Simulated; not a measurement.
# Li16, a composed functional: a self-consistent calculation at fixed positions

Program: an electronic-structure code (development build), plane waves with its own PAW datasets. The cell is a slab in vacuum. It was generated, and needn't be a real material.

## Input

Lengths are in Å, energies in eV and positions fractional. Keys for the starting density, mixing and convergence are left out.

```yaml
crystal:
  lattice:
    - [5.462279, 0.0, 0.0]
    - [1.244907, 3.572708, 0.0]
    - [0.0, 0.0, 27.0698826]
  atoms:
    - { symbol: Li, position: [0.975646, 0.893547, 0.3140021] }
    - { symbol: Li, position: [0.56898, 0.637049, 0.41431923] }
    - { symbol: Li, position: [0.139242, 0.348616, 0.5107804] }
    - { symbol: Li, position: [0.695926, 0.05731, 0.61757942] }
    - { symbol: Li, position: [0.231466, 0.854938, 0.36963594] }
    - { symbol: Li, position: [0.82362, 0.504058, 0.47060506] }
    - { symbol: Li, position: [0.399135, 0.208914, 0.5631037] }
    - { symbol: Li, position: [0.053744, 0.905102, 0.66278483] }
    - { symbol: Li, position: [0.652275, 0.076465, 0.3874087] }
    - { symbol: Li, position: [0.261362, 0.808206, 0.48350358] }
    - { symbol: Li, position: [0.902534, 0.459906, 0.58002268] }
    - { symbol: Li, position: [0.486406, 0.240536, 0.6859979] }
    - { symbol: Li, position: [0.812468, 0.514993, 0.35133441] }
    - { symbol: Li, position: [0.442684, 0.195912, 0.45084439] }
    - { symbol: Li, position: [0.984231, 0.881271, 0.54707845] }
    - { symbol: Li, position: [0.616754, 0.636382, 0.64716516] }
kpoints:
  mp_grid: { grid: [4, 5, 1], shift: [0.0, 0.0, 0.0] }
magnetization:
  spin_polarized: false
scf:
  occupations: { method: fermi_dirac }
  lower_state_search: "off"
hamiltonian:
  pseudopotentials: { kind: paw }
  xc: { exchange: pbe, correlation: pbe }
efield:
  axis: 3
  dipole_correction: true
basis:
  ecutwfc: 420
```

## Result

- Free energy: -3260.0573 eV per cell, -203.7536 eV per atom (its zero depends on the PAW datasets)
- Energy extrapolated to zero smearing: -3259.9358 eV per cell
- Valence electrons: 48
- k-points at the start of the run: 11
- Spin: not polarised

Electrons near each atom are the smooth valence density's integral over a sphere (radii in Å: Li 1.40). The spheres may overlap, only waves up to 11 Å⁻¹ are summed, and the values aren't ionic charges.

| Atom | Electrons |
|---|---|
| Li 1 | 2.60 |
| Li 2 | 3.17 |
| Li 3 | 3.19 |
| Li 4 | 3.08 |
| Li 5 | 2.69 |
| Li 6 | 2.78 |
| Li 7 | 2.74 |
| Li 8 | 2.55 |
| Li 9 | 3.02 |
| Li 10 | 2.98 |
| Li 11 | 2.97 |
| Li 12 | 2.63 |
| Li 13 | 2.85 |
| Li 14 | 3.01 |
| Li 15 | 3.00 |
| Li 16 | 2.91 |

Long-wave Fourier components of the smooth valence density, as its integral over the cell times exp(-iG·r), in electrons:

| h k l | d, Å | Re | Im |
|---|---|---|---|
| 0 0 1 | 27.070 | -36.4 | 0.79 |
| 0 0 2 | 13.535 | 11.8 | -0.36 |
| 0 0 3 | 9.023 | 6.19 | -0.87 |
| 0 0 4 | 6.768 | -7.88 | 1.36 |
| 0 0 5 | 5.414 | -0.11 | -0.32 |
| 1 0 0 | 5.158 | -0.16 | 3.42 |
| 1 0 1 | 5.067 | 0.10 | -3.18 |
| 1 0 -1 | 5.067 | 0.24 | 0.03 |
| 1 0 2 | 4.820 | 0.58 | -3.68 |
| 1 0 -2 | 4.820 | -0.24 | -1.57 |
| 0 0 6 | 4.512 | 5.69 | -1.29 |
| 1 0 3 | 4.478 | -2.09 | 12.9 |
| 1 0 -3 | 4.478 | -0.82 | -0.21 |
| 1 0 4 | 4.102 | 3.51 | -16.8 |

This state isn't known to be the ground state.
